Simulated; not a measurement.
# Ca6P2Au8, r2SCAN: a self-consistent calculation at fixed positions

Program: an electronic-structure code (development build), plane waves with its own PAW datasets. The cell is a slab in vacuum. It was generated, and needn't be a real material.

## Input

Lengths are in Å, energies in eV and positions fractional. Keys for the starting density, mixing and convergence are left out.

```yaml
crystal:
  lattice:
    - [7.16823, 0.0, 0.0]
    - [-0.017196, 7.538028, 0.0]
    - [0.0, 0.0, 23.17987555]
  atoms:
    - { symbol: Ca, position: [0.462915, 0.466496, 0.63315967] }
    - { symbol: Ca, position: [0.982038, 0.579637, 0.47522222] }
    - { symbol: Ca, position: [0.979519, 0.079741, 0.47676897] }
    - { symbol: Ca, position: [0.468505, 0.970764, 0.63013988] }
    - { symbol: Ca, position: [0.947095, 0.045097, 0.6333026] }
    - { symbol: Ca, position: [0.483357, 0.520655, 0.47788615] }
    - { symbol: P, position: [0.964809, 0.561405, 0.63158508] }
    - { symbol: P, position: [0.479365, 0.026918, 0.47572326] }
    - { symbol: Au, position: [0.339569, 0.172597, 0.41806528] }
    - { symbol: Au, position: [0.672851, 0.855757, 0.43629758] }
    - { symbol: Au, position: [0.618341, 0.200095, 0.53373858] }
    - { symbol: Au, position: [0.298164, 0.876704, 0.53019067] }
    - { symbol: Au, position: [0.13977, 0.362601, 0.57725759] }
    - { symbol: Au, position: [0.782873, 0.71056, 0.58475438] }
    - { symbol: Au, position: [0.82642, 0.341766, 0.38229208] }
    - { symbol: Au, position: [0.190829, 0.659823, 0.3666974] }
kpoints:
  mp_grid: { grid: [3, 3, 1], shift: [0.0, 0.0, 0.0] }
magnetization:
  spin_polarized: false
scf:
  occupations: { method: fermi_dirac }
  lower_state_search: "off"
hamiltonian:
  pseudopotentials: { kind: paw }
  xc: r2scan
efield:
  axis: 3
  dipole_correction: true
  amplitude: 0.04
basis:
  ecutwfc: 500
```

## Result

- Free energy: -117753.5231 eV per cell, -7359.5952 eV per atom (its zero depends on the PAW datasets)
- Energy extrapolated to zero smearing: -117753.3602 eV per cell
- Valence electrons: 222
- k-points at the start of the run: 5
- Spin: not polarised

Electrons near each atom are the smooth valence density's integral over a sphere (radii in Å: Ca 1.40, P 1.39, Au 1.40). The spheres may overlap, only waves up to 11 Å⁻¹ are summed, and the values aren't ionic charges.

| Atom | Electrons |
|---|---|
| Ca 1 | 8.35 |
| Ca 2 | 8.39 |
| Ca 3 | 8.39 |
| Ca 4 | 8.42 |
| Ca 5 | 8.32 |
| Ca 6 | 8.35 |
| P 7 | 5.06 |
| P 8 | 6.72 |
| Au 9 | 18.11 |
| Au 10 | 18.07 |
| Au 11 | 18.11 |
| Au 12 | 18.09 |
| Au 13 | 17.95 |
| Au 14 | 18.16 |
| Au 15 | 17.72 |
| Au 16 | 17.70 |

Long-wave Fourier components of the smooth valence density, as its integral over the cell times exp(-iG·r), in electrons:

| h k l | d, Å | Re | Im |
|---|---|---|---|
| 0 0 1 | 23.180 | -187 | 2.81 |
| 0 0 2 | 11.590 | 104 | -3.37 |
| 0 0 3 | 7.727 | -15.8 | 2.40 |
| 0 1 0 | 7.538 | 2.04 | -2.93 |
| 0 1 1 | 7.168 | -7.35 | 8.38 |
| 0 1 -1 | 7.168 | -4.60 | -1.68 |
| 1 0 0 | 7.168 | -6.28 | -0.56 |
| 1 0 1 | 6.848 | 4.12 | -3.72 |
| 1 0 -1 | 6.848 | 13.2 | 2.50 |
| 0 1 2 | 6.319 | 18.2 | -7.21 |
| 0 1 -2 | 6.319 | 11.5 | -0.15 |
| 1 0 2 | 6.096 | -9.43 | 4.27 |
| 1 0 -2 | 6.096 | -18.4 | 1.09 |
| 0 0 4 | 5.795 | -37.3 | -2.28 |

This state isn't known to be the ground state.
